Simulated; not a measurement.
# Zn2Zr2, r2SCAN: a self-consistent calculation at fixed positions

Program: an electronic-structure code (development build), plane waves with its own PAW datasets. The cell is strained, with displaced atoms. It was generated, and needn't be a real material.

## Input

Lengths are in Å, energies in eV and positions fractional. Keys for the starting density, mixing and convergence are left out.

```yaml
crystal:
  lattice:
    - [3.303122, 0.020409, -3.148259]
    - [-0.044651, 3.304149, -0.065061]
    - [3.421286, -0.109712, 3.266422]
  atoms:
    - { symbol: Zn, position: [0.976973, 0.994038, 0.061084] }
    - { symbol: Zn, position: [0.451668, 0.926255, 0.51907] }
    - { symbol: Zr, position: [0.987503, 0.53931, 0.538829] }
    - { symbol: Zr, position: [0.507107, 0.442741, 0.979759] }
kpoints:
  mp_grid: { grid: [4, 5, 4], shift: [0.5, 0.0, 0.5] }
magnetization:
  spin_polarized: false
scf:
  occupations: { method: fermi_dirac }
  lower_state_search: "off"
hamiltonian:
  pseudopotentials: { kind: paw }
  xc: r2scan
basis:
  ecutwfc: 500
```

## Result

- Free energy: -15042.1080 eV per cell, -3760.5270 eV per atom (its zero depends on the PAW datasets)
- Energy extrapolated to zero smearing: -15042.0850 eV per cell
- Valence electrons: 48
- k-points at the start of the run: 40
- Spin: not polarised

Electrons near each atom are the smooth valence density's integral over a sphere (radii in Å: Zn 1.40, Zr 1.40). The spheres may overlap, only waves up to 11 Å⁻¹ are summed, and the values aren't ionic charges.

| Atom | Electrons |
|---|---|
| Zn 1 | 11.56 |
| Zn 2 | 11.63 |
| Zr 3 | 10.10 |
| Zr 4 | 10.06 |

Long-wave Fourier components of the smooth valence density, as its integral over the cell times exp(-iG·r), in electrons:

| h k l | d, Å | Re | Im |
|---|---|---|---|
| 0 0 1 | 4.721 | -0.50 | 0.63 |
| 1 0 0 | 4.558 | 0.35 | -0.51 |
| 1 0 1 | 3.360 | 4.33 | 0.08 |
| 0 1 0 | 3.301 | 4.40 | 3.65 |
| 1 0 -1 | 3.204 | 3.32 | 7.19 |
| 0 1 -1 | 2.767 | 0.79 | -2.39 |
| 1 1 0 | 2.687 | 1.93 | -1.64 |
| 1 -1 0 | 2.660 | -0.08 | -1.45 |
| 0 1 1 | 2.648 | -0.03 | -10.0 |
| 1 -1 1 | 2.386 | 22.4 | -4.81 |
| 0 0 2 | 2.361 | 20.0 | -7.66 |
| 1 1 -1 | 2.346 | 18.8 | 10.6 |
| 1 1 1 | 2.325 | 20.2 | 2.99 |
| 2 0 0 | 2.279 | 20.4 | 6.30 |

This state isn't known to be the ground state.
